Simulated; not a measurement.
# Ni2Na4O4, PBE: a self-consistent calculation at fixed positions

Program: an electronic-structure code (development build), plane waves with its own PAW datasets. The cell matches entry 1528248 of the Crystallography Open Database, at 1.037 times its volume per atom.

## Input

Lengths are in Å, energies in eV and positions fractional. Keys for the starting density, mixing and convergence are left out.

```yaml
crystal:
  lattice:
    - [2.854026, 0.0, 0.0]
    - [1.427013, -5.131175, 0.0]
    - [0.0, 0.0, -8.379907]
  atoms:
    - { symbol: Ni, position: [0.1219, 0.7562, 0.0] }
    - { symbol: Ni, position: [0.8781, 0.2438, 0.5] }
    - { symbol: Na, position: [0.3944, 0.2112, 0.1526] }
    - { symbol: Na, position: [0.6056, 0.7888, 0.6526] }
    - { symbol: Na, position: [0.1479, 0.7042, 0.3306] }
    - { symbol: Na, position: [0.8521, 0.2958, 0.8306] }
    - { symbol: O, position: [0.4799, 0.0402, 0.4099] }
    - { symbol: O, position: [0.5201, 0.9598, 0.9099] }
    - { symbol: O, position: [0.2795, 0.441, 0.5922] }
    - { symbol: O, position: [0.7205, 0.559, 0.0922] }
kpoints:
  mp_grid: { grid: [7, 4, 2], shift: [0.0, 0.5, 0.5] }
magnetization:
  spin_polarized: false
scf:
  occupations: { method: fermi_dirac }
  lower_state_search: "off"
hamiltonian:
  pseudopotentials: { kind: paw }
  xc: pbe
basis:
  ecutwfc: 420
```

## Result

- Free energy: -19896.7786 eV per cell, -1989.6779 eV per atom (its zero depends on the PAW datasets)
- Energy extrapolated to zero smearing: -19896.7700 eV per cell
- Valence electrons: 96
- k-points at the start of the run: 14
- Spin: not polarised

Electrons near each atom are the smooth valence density's integral over a sphere (radii in Å: Ni 1.38, Na 1.40, O 0.95). The spheres may overlap, only waves up to 11 Å⁻¹ are summed, and the values aren't ionic charges.

| Atom | Electrons |
|---|---|
| Ni 1 | 18.28 |
| Ni 2 | 18.28 |
| Na 3 | 8.47 |
| Na 4 | 8.47 |
| Na 5 | 8.41 |
| Na 6 | 8.41 |
| O 7 | 5.64 |
| O 8 | 5.64 |
| O 9 | 5.64 |
| O 10 | 5.64 |

Long-wave Fourier components of the smooth valence density, as its integral over the cell times exp(-iG·r), in electrons:

| h k l | d, Å | Re | Im |
|---|---|---|---|
| 0 1 0 | 5.131 | 1.01 | 0.00 |
| 0 1 1 | 4.376 | 1.37 | 21.0 |
| 0 1 -1 | 4.376 | -1.37 | 21.0 |
| 0 0 2 | 4.190 | 26.3 | -1.49 |
| 0 1 2 | 3.245 | 2.38 | 9.92 |
| 0 1 -2 | 3.245 | 2.38 | -9.92 |
| 1 0 0 | 2.750 | 6.28 | 0.00 |
| 1 1 0 | 2.750 | 6.28 | 0.00 |
| 1 0 1 | 2.613 | -11.2 | -9.58 |
| 1 0 -1 | 2.613 | 11.2 | -9.58 |
| 1 1 1 | 2.613 | 11.2 | 9.58 |
| 1 1 -1 | 2.613 | -11.2 | 9.58 |
| 0 2 0 | 2.566 | -33.3 | 0.00 |
| 0 1 3 | 2.453 | -2.88 | 46.2 |

This state isn't known to be the ground state.
